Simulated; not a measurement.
# B8Ag4, PBE: a self-consistent calculation at fixed positions

Program: an electronic-structure code (development build), plane waves with its own PAW datasets. The cell is strained, with displaced atoms. It was generated, and needn't be a real material.

## Input

Lengths are in Å, energies in eV and positions fractional. Keys for the starting density, mixing and convergence are left out.

```yaml
crystal:
  lattice:
    - [4.392102, 2.606811, 0.104473]
    - [-2.875391, 5.122383, -0.008098]
    - [0.058602, 0.028784, 3.124199]
  atoms:
    - { symbol: B, position: [0.158773, 0.261059, 0.479591] }
    - { symbol: B, position: [0.177157, 0.753788, 0.493726] }
    - { symbol: B, position: [0.669027, 0.999586, 0.483936] }
    - { symbol: B, position: [0.673874, 0.499584, 0.485168] }
    - { symbol: B, position: [0.337076, 0.007131, 0.510285] }
    - { symbol: B, position: [0.334374, 0.514556, 0.497205] }
    - { symbol: B, position: [0.839679, 0.232153, 0.466561] }
    - { symbol: B, position: [0.847159, 0.745702, 0.491554] }
    - { symbol: Ag, position: [0.994717, 0.008097, 0.980315] }
    - { symbol: Ag, position: [0.003495, 0.487278, 0.990624] }
    - { symbol: Ag, position: [0.507994, 0.259002, 0.990556] }
    - { symbol: Ag, position: [0.497188, 0.770256, 0.005449] }
kpoints:
  mp_grid: { grid: [4, 3, 6], shift: [0.5, 0.0, 0.5] }
magnetization:
  spin_polarized: false
scf:
  occupations: { method: fermi_dirac }
  lower_state_search: "off"
hamiltonian:
  pseudopotentials: { kind: paw }
  xc: pbe
basis:
  ecutwfc: 420
```

## Result

- Free energy: -31594.2310 eV per cell, -2632.8526 eV per atom (its zero depends on the PAW datasets)
- Energy extrapolated to zero smearing: -31594.1665 eV per cell
- Valence electrons: 100
- k-points at the start of the run: 36
- Spin: not polarised

Electrons near each atom are the smooth valence density's integral over a sphere (radii in Å: B 1.15, Ag 1.40). The spheres may overlap, only waves up to 11 Å⁻¹ are summed, and the values aren't ionic charges.

| Atom | Electrons |
|---|---|
| B 1 | 3.72 |
| B 2 | 3.78 |
| B 3 | 3.78 |
| B 4 | 3.57 |
| B 5 | 3.68 |
| B 6 | 3.69 |
| B 7 | 3.85 |
| B 8 | 3.62 |
| Ag 9 | 18.94 |
| Ag 10 | 18.91 |
| Ag 11 | 18.84 |
| Ag 12 | 18.89 |

Long-wave Fourier components of the smooth valence density, as its integral over the cell times exp(-iG·r), in electrons:

| h k l | d, Å | Re | Im |
|---|---|---|---|
| 0 1 0 | 5.872 | 1.33 | -2.17 |
| 1 0 0 | 5.103 | 0.28 | 0.63 |
| 1 1 0 | 3.899 | 0.19 | -1.04 |
| 1 -1 0 | 3.806 | -2.28 | 2.90 |
| 0 0 1 | 3.122 | 39.0 | 1.77 |
| 0 2 0 | 2.936 | 0.23 | 4.69 |
| 0 1 -1 | 2.761 | -0.20 | -2.49 |
| 0 1 1 | 2.753 | 1.64 | -1.00 |
| 1 0 1 | 2.714 | 0.05 | 2.20 |
| 1 0 -1 | 2.615 | -0.49 | -1.00 |
| 1 2 0 | 2.572 | 39.5 | -3.39 |
| 2 0 0 | 2.551 | 39.8 | -0.21 |
| 1 -2 0 | 2.519 | 38.4 | 3.21 |
| 1 1 1 | 2.473 | -1.16 | -0.19 |

This state isn't known to be the ground state.
